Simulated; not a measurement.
# TiCl3F, r2SCAN0: a self-consistent calculation at fixed positions

Program: an electronic-structure code (development build), plane waves with its own PAW datasets. The system is an isolated atom, molecule or cluster in a periodic box.

## Input

Lengths are in Å, energies in eV and positions fractional. Keys for the starting density, mixing and convergence are left out.

```yaml
crystal:
  lattice:
    - [12.056696, 0.0, 0.0]
    - [0.0, 11.947033, 0.0]
    - [0.0, 0.0, 11.666625]
  atoms:
    - { symbol: Ti, position: [0.553755484, 0.529427768, 0.57483883] }
    - { symbol: Cl, position: [0.664822142, 0.338254492, 0.613248796] }
    - { symbol: Cl, position: [0.335177858, 0.511798616, 0.639156626] }
    - { symbol: Cl, position: [0.561688843, 0.571516869, 0.346384441] }
    - { symbol: F, position: [0.632572505, 0.661745508, 0.653615559] }
kpoints:
  mp_grid: { grid: [1, 1, 1], shift: [0, 0, 0] }
magnetization:
  spin_polarized: false
scf:
  occupations: { method: gaussian, width: 0.1511 }
hamiltonian:
  pseudopotentials: { kind: paw }
  xc: r2scan0
basis:
  ecutwfc: 500
```

## Result

- Free energy: -6564.6612 eV per cell, -1312.9322 eV per atom (its zero depends on the PAW datasets)
- Valence electrons: 40
- k-points at the start of the run: 1
- Spin: not polarised

Electrons near each atom are the smooth valence density's integral over a sphere (radii in Å: Ti 1.40, Cl 1.28, F 0.96). The spheres may overlap, only waves up to 11 Å⁻¹ are summed, and the values aren't ionic charges.

| Atom | Electrons |
|---|---|
| Ti 1 | 10.02 |
| Cl 2 | 6.04 |
| Cl 3 | 6.03 |
| Cl 4 | 6.03 |
| F 5 | 6.62 |

Long-wave Fourier components of the smooth valence density, as its integral over the cell times exp(-iG·r), in electrons:

| h k l | d, Å | Re | Im |
|---|---|---|---|
| 1 0 0 | 12.057 | -28.3 | 11.4 |
| 0 1 0 | 11.947 | -31.0 | 5.68 |
| 0 0 1 | 11.667 | -27.1 | 14.8 |
| 1 1 0 | 8.486 | 21.7 | -11.5 |
| 1 -1 0 | 8.486 | 23.6 | 0.12 |
| 1 0 1 | 8.384 | 16.4 | -16.1 |
| 1 0 -1 | 8.384 | 22.6 | 0.02 |
| 0 1 1 | 8.347 | 21.1 | -12.8 |
| 0 1 -1 | 8.347 | 21.5 | 7.21 |
| 1 1 1 | 6.863 | -16.0 | 13.4 |
| 1 1 -1 | 6.863 | -16.1 | 1.92 |
| 1 -1 1 | 6.863 | -16.5 | 6.24 |
| 1 -1 -1 | 6.863 | -15.2 | -4.15 |
| 2 0 0 | 6.028 | 5.45 | -16.9 |

This state isn't known to be the ground state.
